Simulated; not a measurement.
# TbInAg2, r2SCAN: a self-consistent calculation at fixed positions

Program: an electronic-structure code (development build), plane waves with its own PAW datasets. The cell matches entry 1509652 of the Crystallography Open Database, at 0.990 times its volume per atom.

## Input

Lengths are in Å, energies in eV and positions fractional. Keys for the starting density, mixing and convergence are left out.

```yaml
crystal:
  lattice:
    - [0.0, 3.455386, 3.455386]
    - [3.455386, 0.0, 3.455386]
    - [3.455386, 3.455386, 0.0]
  atoms:
    - { symbol: Tb, position: [0.5, 0.5, 0.5] }
    - { symbol: In, position: [0.0, 0.0, 0.0] }
    - { symbol: Ag, position: [0.25, 0.25, 0.25] }
    - { symbol: Ag, position: [0.75, 0.75, 0.75] }
kpoints:
  mp_grid: { grid: [5, 5, 5], shift: [0.0, 0.0, 0.0] }
magnetization:
  spin_polarized: false
scf:
  occupations: { method: gaussian, width: 0.0321 }
  lower_state_search: standard
hamiltonian:
  pseudopotentials: { kind: paw }
  xc: r2scan
basis:
  ecutwfc: 500
```

## Result

- Free energy: -30772.4230 eV per cell, -7693.1057 eV per atom (its zero depends on the PAW datasets)
- Energy extrapolated to zero smearing: -30772.4215 eV per cell
- Valence electrons: 70
- k-points at the start of the run: 63 (the crystal's symmetry wasn't imposed)
- Spin: not polarised

Electrons near each atom are the smooth valence density's integral over a sphere (radii in Å: Tb 1.40, In 1.40, Ag 1.40). The spheres may overlap, only waves up to 11 Å⁻¹ are summed, and the values aren't ionic charges.

| Atom | Electrons |
|---|---|
| Tb 1 | 16.83 |
| In 2 | 11.51 |
| Ag 3 | 18.17 |
| Ag 4 | 18.17 |

Long-wave Fourier components of the smooth valence density, as its integral over the cell times exp(-iG·r), in electrons:

| h k l | d, Å | Re | Im |
|---|---|---|---|
| 0 0 1 | 3.990 | -4.53 | 0.00 |
| 0 1 0 | 3.990 | -4.53 | 0.00 |
| 1 0 0 | 3.990 | -4.53 | 0.00 |
| 1 1 1 | 3.990 | -4.53 | 0.00 |
| 0 1 1 | 3.455 | -6.49 | 0.00 |
| 1 0 1 | 3.455 | -6.49 | 0.00 |
| 1 1 0 | 3.455 | -6.49 | 0.00 |
| 0 1 -1 | 2.443 | 36.9 | 0.00 |
| 1 0 -1 | 2.443 | 36.9 | 0.00 |
| 1 1 2 | 2.443 | 36.9 | 0.00 |
| 1 -1 0 | 2.443 | 36.9 | 0.00 |
| 1 2 1 | 2.443 | 36.9 | 0.00 |
| 2 1 1 | 2.443 | 36.9 | 0.00 |
| 0 1 2 | 2.084 | -3.11 | 0.00 |

This state isn't known to be the ground state.
